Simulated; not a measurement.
# Pd2GdTe2, r2SCAN: a self-consistent calculation at fixed positions

Program: an electronic-structure code (development build), plane waves with its own PAW datasets. The cell is a crystal's, with a point defect. It was generated, and needn't be a real material.

## Input

Lengths are in Å, energies in eV and positions fractional. Keys for the starting density, mixing and convergence are left out.

```yaml
crystal:
  lattice:
    - [4.132636, 0.000291, -0.001409]
    - [0.000291, 4.132692, -0.003657]
    - [-0.00298, -0.007738, 8.740179]
  atoms:
    - { symbol: Pd, position: [0.094359, 0.036738, 0.966661], spin: 1.0 }
    - { symbol: Pd, position: [0.472561, 0.454881, 0.965634], spin: 1.0 }
    - { symbol: Gd, position: [0.518689, 0.973106, 0.746439], spin: 7.0 }
    - { symbol: Te, position: [0.986172, 0.465319, 0.608689], spin: 0.0 }
    - { symbol: Te, position: [0.422976, 0.00065, 0.353345], spin: 0.0 }
kpoints:
  mp_grid: { grid: [4, 4, 2], shift: [0.5, 0.5, 0.5] }
magnetization:
  spin_polarized: true
scf:
  occupations: { method: fermi_dirac }
hamiltonian:
  pseudopotentials: { kind: paw }
  xc: r2scan
basis:
  ecutwfc: 500
```

## Result

- Free energy: -37307.4830 eV per cell, -7461.4966 eV per atom (its zero depends on the PAW datasets)
- Energy extrapolated to zero smearing: -37307.4341 eV per cell
- Valence electrons: 86
- k-points at the start of the run: 16
- Spin: collinear
- Total spin moment of the cell: about 6.3 μB

Electrons near each atom are the smooth valence density's integral over a sphere (radii in Å: Pd 1.40, Gd 1.40, Te 1.40). The spheres may overlap, only waves up to 11 Å⁻¹ are summed, and the values aren't ionic charges. The spin moments are the program's own, from other spheres that don't overlap.

| Atom | Electrons | Spin moment, μB |
|---|---|---|
| Pd 1 | 17.32 | -0.05 |
| Pd 2 | 17.31 | -0.05 |
| Gd 3 | 15.78 | 6.97 |
| Te 4 | 14.10 | -0.06 |
| Te 5 | 13.86 | -0.55 |

Long-wave Fourier components of the smooth valence density, as its integral over the cell times exp(-iG·r), in electrons:

| h k l | d, Å | Re | Im |
|---|---|---|---|
| 0 0 1 | 8.740 | 12.4 | 21.2 |
| 0 0 2 | 4.370 | 12.2 | 11.3 |
| 0 1 0 | 4.133 | 13.2 | -7.66 |
| 1 0 0 | 4.133 | -13.7 | -13.3 |
| 0 1 -1 | 3.739 | 0.71 | -1.26 |
| 1 0 -1 | 3.737 | -0.41 | -9.46 |
| 1 0 1 | 3.735 | -8.43 | -5.28 |
| 0 1 1 | 3.733 | 2.54 | -8.53 |
| 0 1 -2 | 3.005 | -14.9 | -25.0 |
| 1 0 -2 | 3.004 | 4.07 | 9.90 |
| 1 0 2 | 3.002 | 21.3 | -25.3 |
| 0 1 2 | 3.000 | -13.7 | 9.93 |
| 1 1 0 | 2.922 | -8.84 | -10.8 |
| 1 -1 0 | 2.922 | -4.83 | -5.57 |

This state isn't known to be the ground state.
